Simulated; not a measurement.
# Si2CaAg2, r2SCAN: a self-consistent calculation at fixed positions

Program: an electronic-structure code (development build), plane waves with its own PAW datasets. The cell is a known structure type with other elements put in, then strained and with its atoms displaced. It was generated, and needn't be a real material.

## Input

Lengths are in Å, energies in eV and positions fractional. Keys for the starting density, mixing and convergence are left out.

```yaml
crystal:
  lattice:
    - [0.078756, 4.286659, -0.087245]
    - [4.286791, 0.078756, -0.039987]
    - [2.232262, 2.290684, -5.329924]
  atoms:
    - { symbol: Si, position: [0.379607, 0.392314, 0.227365] }
    - { symbol: Si, position: [0.606038, 0.624511, 0.773816] }
    - { symbol: Ca, position: [0.003902, 0.000658, 0.994851] }
    - { symbol: Ag, position: [0.755145, 0.245256, 0.487487] }
    - { symbol: Ag, position: [0.239711, 0.754783, 0.497369] }
kpoints:
  mp_grid: { grid: [5, 5, 4], shift: [0.0, 0.5, 0.0] }
magnetization:
  spin_polarized: false
scf:
  occupations: { method: fermi_dirac }
  lower_state_search: "off"
hamiltonian:
  pseudopotentials: { kind: paw }
  xc: r2scan
basis:
  ecutwfc: 500
```

## Result

- Free energy: -18309.0839 eV per cell, -3661.8168 eV per atom (its zero depends on the PAW datasets)
- Energy extrapolated to zero smearing: -18309.0620 eV per cell
- Valence electrons: 56
- k-points at the start of the run: 51
- Spin: not polarised

Electrons near each atom are the smooth valence density's integral over a sphere (radii in Å: Si 1.40, Ca 1.40, Ag 1.40). The spheres may overlap, only waves up to 11 Å⁻¹ are summed, and the values aren't ionic charges.

| Atom | Electrons |
|---|---|
| Si 1 | 3.45 |
| Si 2 | 3.40 |
| Ca 3 | 8.39 |
| Ag 4 | 18.27 |
| Ag 5 | 18.26 |

Long-wave Fourier components of the smooth valence density, as its integral over the cell times exp(-iG·r), in electrons:

| h k l | d, Å | Re | Im |
|---|---|---|---|
| 0 0 1 | 5.262 | -24.1 | -1.31 |
| 1 0 1 | 4.023 | 3.32 | -0.11 |
| 0 1 1 | 3.993 | 1.98 | 0.28 |
| 0 1 0 | 3.944 | 4.78 | 0.13 |
| 1 0 0 | 3.912 | 5.28 | -0.28 |
| 1 1 1 | 3.085 | -17.7 | -1.65 |
| 1 -1 0 | 2.975 | -17.5 | -0.31 |
| 1 0 2 | 2.769 | 5.73 | 0.21 |
| 0 1 2 | 2.738 | 8.07 | 0.47 |
| 1 1 2 | 2.711 | 28.5 | 2.77 |
| 0 1 -1 | 2.691 | 5.84 | -0.23 |
| 1 0 -1 | 2.662 | 3.85 | -0.19 |
| 0 0 2 | 2.631 | 26.2 | 2.49 |
| 1 1 0 | 2.614 | 27.6 | 0.22 |

This state isn't known to be the ground state.
